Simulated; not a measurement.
# S8Ho4Cu4, r2SCAN: a self-consistent calculation at fixed positions

Program: an electronic-structure code (development build), plane waves with its own PAW datasets. The cell is disordered. It was generated, and needn't be a real material.

## Input

Lengths are in Å, energies in eV and positions fractional. Keys for the starting density, mixing and convergence are left out.

```yaml
crystal:
  lattice:
    - [6.59885, -0.141188, -0.229933]
    - [-0.254772, 8.326049, -0.579756]
    - [0.263, 0.248249, 6.823472]
  atoms:
    - { symbol: S, position: [0.488015, 0.522179, 0.606077] }
    - { symbol: S, position: [0.325038, 0.584003, 0.186582] }
    - { symbol: S, position: [0.527606, 0.916705, 0.1251] }
    - { symbol: S, position: [0.030283, 0.888628, 0.547601] }
    - { symbol: Ho, position: [0.280868, 0.199413, 0.506454] }
    - { symbol: Ho, position: [0.61966, 0.224267, 0.915826] }
    - { symbol: Ho, position: [0.779119, 0.624332, 0.126866] }
    - { symbol: Ho, position: [0.943879, 0.536317, 0.610171] }
    - { symbol: Cu, position: [0.032225, 0.308245, 0.142395] }
    - { symbol: Cu, position: [0.308038, 0.748094, 0.862619] }
    - { symbol: Cu, position: [0.663057, 0.882819, 0.695951] }
    - { symbol: Cu, position: [0.003752, 0.971795, 0.185104] }
    - { symbol: S, position: [0.692053, 0.0898, 0.382672] }
    - { symbol: S, position: [0.26956, 0.434008, 0.875759] }
    - { symbol: S, position: [0.015519, 0.073619, 0.82973] }
    - { symbol: S, position: [0.350655, 0.763972, 0.47746] }
kpoints:
  mp_grid: { grid: [3, 2, 3], shift: [0.5, 0.0, 0.5] }
magnetization:
  spin_polarized: false
scf:
  occupations: { method: fermi_dirac, width: 0.0734 }
hamiltonian:
  pseudopotentials: { kind: paw }
  xc: r2scan
basis:
  ecutwfc: 500
```

## Result

- Free energy: -79084.7485 eV per cell, -4942.7968 eV per atom (its zero depends on the PAW datasets)
- Energy extrapolated to zero smearing: -79084.1499 eV per cell
- Valence electrons: 208
- k-points at the start of the run: 10
- Spin: not polarised

Electrons near each atom are the smooth valence density's integral over a sphere (radii in Å: S 1.32, Ho 1.40, Cu 1.40). The spheres may overlap, only waves up to 11 Å⁻¹ are summed, and the values aren't ionic charges.

| Atom | Electrons |
|---|---|
| S 1 | 5.24 |
| S 2 | 5.19 |
| S 3 | 5.17 |
| S 4 | 5.26 |
| Ho 5 | 18.79 |
| Ho 6 | 18.81 |
| Ho 7 | 18.79 |
| Ho 8 | 18.80 |
| Cu 9 | 18.20 |
| Cu 10 | 18.17 |
| Cu 11 | 18.11 |
| Cu 12 | 18.13 |
| S 13 | 5.15 |
| S 14 | 5.32 |
| S 15 | 5.20 |
| S 16 | 5.21 |

Long-wave Fourier components of the smooth valence density, as the integral over the cell of the density times exp(-iG·r), in electrons:

| h k l | d, Å | Re | Im |
|---|---|---|---|
| 0 1 0 | 8.335 | 5.00 | 4.59 |
| 0 0 1 | 6.829 | 14.1 | 9.07 |
| 1 0 0 | 6.596 | 15.6 | 4.02 |
| 0 1 -1 | 5.373 | 10.6 | 2.22 |
| 1 -1 0 | 5.301 | 0.47 | 9.19 |
| 0 1 1 | 5.196 | -16.3 | -2.15 |
| 1 1 0 | 5.053 | -16.9 | -6.59 |
| 1 0 1 | 4.747 | 0.99 | -17.8 |
| 1 0 -1 | 4.742 | -1.97 | 45.2 |
| 1 -1 1 | 4.234 | -18.1 | -20.2 |
| 0 2 0 | 4.168 | -13.9 | -5.66 |
| 1 -1 -1 | 4.142 | -8.77 | 38.7 |
| 1 1 -1 | 4.101 | 50.8 | -0.98 |
| 1 1 1 | 4.024 | 13.9 | -8.69 |

This state isn't known to be the ground state. Spin polarisation was switched off, and a magnetic state may lie much lower.
